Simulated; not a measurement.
# As2Y2Li2, PBE: a self-consistent calculation at fixed positions

Program: an electronic-structure code (development build), plane waves with its own PAW datasets. The cell is a known structure type with other elements put in, at an estimated volume. It was generated, and needn't be a real material.

## Input

Lengths are in Å, energies in eV and positions fractional. Keys for the starting density, mixing and convergence are left out.

```yaml
crystal:
  lattice:
    - [4.224093, 0.0, 0.0]
    - [0.0, 4.224093, 0.0]
    - [0.0, 0.0, 7.079879]
  atoms:
    - { symbol: As, position: [0.25, 0.25, 0.23626] }
    - { symbol: As, position: [0.75, 0.75, 0.76374] }
    - { symbol: "Y", position: [0.75, 0.25, 0.0] }
    - { symbol: "Y", position: [0.25, 0.75, 0.0] }
    - { symbol: Li, position: [0.25, 0.25, 0.655] }
    - { symbol: Li, position: [0.75, 0.75, 0.345] }
kpoints:
  mp_grid: { grid: [4, 4, 3], shift: [0.0, 0.0, 0.5] }
magnetization:
  spin_polarized: false
scf:
  occupations: { method: fermi_dirac }
  lower_state_search: "off"
hamiltonian:
  pseudopotentials: { kind: paw }
  xc: pbe
basis:
  ecutwfc: 420
```

## Result

- Free energy: -17821.3972 eV per cell, -2970.2329 eV per atom (its zero depends on the PAW datasets)
- Energy extrapolated to zero smearing: -17821.3243 eV per cell
- Valence electrons: 58
- k-points at the start of the run: 12
- Spin: not polarised

Electrons near each atom are the smooth valence density's integral over a sphere (radii in Å: As 1.40, Y 1.40, Li 1.40). The spheres may overlap, only waves up to 11 Å⁻¹ are summed, and the values aren't ionic charges.

| Atom | Electrons |
|---|---|
| As 1 | 14.34 |
| As 2 | 14.34 |
| Y 3 | 9.33 |
| Y 4 | 9.33 |
| Li 5 | 2.50 |
| Li 6 | 2.50 |

Long-wave Fourier components of the smooth valence density, as its integral over the cell times exp(-iG·r), in electrons:

| h k l | d, Å | Re | Im |
|---|---|---|---|
| 0 0 1 | 7.080 | 18.3 | 0.00 |
| 0 1 1 | 3.627 | -19.2 | 0.00 |
| 0 1 -1 | 3.627 | 19.2 | 0.00 |
| 1 0 1 | 3.627 | -19.2 | 0.00 |
| 1 0 -1 | 3.627 | 19.2 | 0.00 |
| 0 0 2 | 3.540 | -11.0 | 0.00 |
| 1 1 0 | 2.987 | -13.3 | 0.00 |
| 1 -1 0 | 2.987 | 13.3 | 0.00 |
| 1 1 1 | 2.752 | 9.71 | 0.00 |
| 1 1 -1 | 2.752 | 9.71 | 0.00 |
| 1 -1 1 | 2.752 | -9.71 | 0.00 |
| 1 -1 -1 | 2.752 | -9.71 | 0.00 |
| 0 1 2 | 2.713 | -6.52 | 0.00 |
| 0 1 -2 | 2.713 | 6.52 | 0.00 |

This state isn't known to be the ground state.
